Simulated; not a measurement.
# Ga8Li4Ca4, r2SCAN: a self-consistent calculation at fixed positions

Program: an electronic-structure code (development build), plane waves with its own PAW datasets. The cell is a known structure type with other elements put in, at an estimated volume. It was generated, and needn't be a real material.

## Input

Lengths are in Å, energies in eV and positions fractional. Keys for the starting density, mixing and convergence are left out.

```yaml
crystal:
  lattice:
    - [8.147922, 0.0, 0.0]
    - [0.0, 3.879963, 0.0]
    - [0.0, 0.0, 10.914948]
  atoms:
    - { symbol: Ga, position: [0.23, 0.25, 0.431] }
    - { symbol: Ga, position: [0.27, 0.75, 0.931] }
    - { symbol: Ga, position: [0.73, 0.25, 0.069] }
    - { symbol: Ga, position: [0.77, 0.75, 0.569] }
    - { symbol: Li, position: [0.998, 0.25, 0.613] }
    - { symbol: Li, position: [0.502, 0.75, 0.113] }
    - { symbol: Li, position: [0.498, 0.25, 0.887] }
    - { symbol: Li, position: [0.002, 0.75, 0.387] }
    - { symbol: Ga, position: [0.664, 0.25, 0.674] }
    - { symbol: Ga, position: [0.836, 0.75, 0.174] }
    - { symbol: Ga, position: [0.164, 0.25, 0.826] }
    - { symbol: Ga, position: [0.336, 0.75, 0.326] }
    - { symbol: Ca, position: [0.135, 0.25, 0.136] }
    - { symbol: Ca, position: [0.365, 0.75, 0.636] }
    - { symbol: Ca, position: [0.635, 0.25, 0.364] }
    - { symbol: Ca, position: [0.865, 0.75, 0.864] }
kpoints:
  mp_grid: { grid: [3, 5, 2], shift: [0.5, 0.5, 0.5] }
magnetization:
  spin_polarized: false
scf:
  occupations: { method: fermi_dirac }
  lower_state_search: "off"
hamiltonian:
  pseudopotentials: { kind: paw }
  xc: r2scan
basis:
  ecutwfc: 500
```

## Result

- Free energy: -38434.8314 eV per cell, -2402.1770 eV per atom (its zero depends on the PAW datasets)
- Energy extrapolated to zero smearing: -38434.6560 eV per cell
- Valence electrons: 156
- k-points at the start of the run: 6
- Spin: not polarised

Electrons near each atom are the smooth valence density's integral over a sphere (radii in Å: Ga 1.40, Li 1.40, Ca 1.40). The spheres may overlap, only waves up to 11 Å⁻¹ are summed, and the values aren't ionic charges.

| Atom | Electrons |
|---|---|
| Ga 1 | 12.15 |
| Ga 2 | 12.15 |
| Ga 3 | 12.15 |
| Ga 4 | 12.15 |
| Li 5 | 2.72 |
| Li 6 | 2.72 |
| Li 7 | 2.72 |
| Li 8 | 2.72 |
| Ga 9 | 12.17 |
| Ga 10 | 12.17 |
| Ga 11 | 12.17 |
| Ga 12 | 12.17 |
| Ca 13 | 8.38 |
| Ca 14 | 8.38 |
| Ca 15 | 8.38 |
| Ca 16 | 8.38 |

Long-wave Fourier components of the smooth valence density, as its integral over the cell times exp(-iG·r), in electrons:

| h k l | d, Å | Re | Im |
|---|---|---|---|
| 1 0 1 | 6.529 | 12.7 | 0.00 |
| 1 0 -1 | 6.529 | 12.7 | 0.00 |
| 0 0 2 | 5.457 | 0.28 | 0.00 |
| 1 0 2 | 4.534 | 41.9 | 0.00 |
| 1 0 -2 | 4.534 | -41.9 | 0.00 |
| 2 0 0 | 4.074 | -55.3 | 0.00 |
| 2 0 1 | 3.817 | 7.90 | 0.00 |
| 2 0 -1 | 3.817 | -7.90 | 0.00 |
| 0 1 1 | 3.656 | 4.90 | 0.00 |
| 0 1 -1 | 3.656 | -4.90 | 0.00 |
| 1 1 1 | 3.336 | 7.58 | 0.00 |
| 1 1 -1 | 3.336 | 7.58 | 0.00 |
| 1 -1 1 | 3.336 | -7.58 | 0.00 |
| 1 -1 -1 | 3.336 | -7.58 | 0.00 |

This state isn't known to be the ground state.
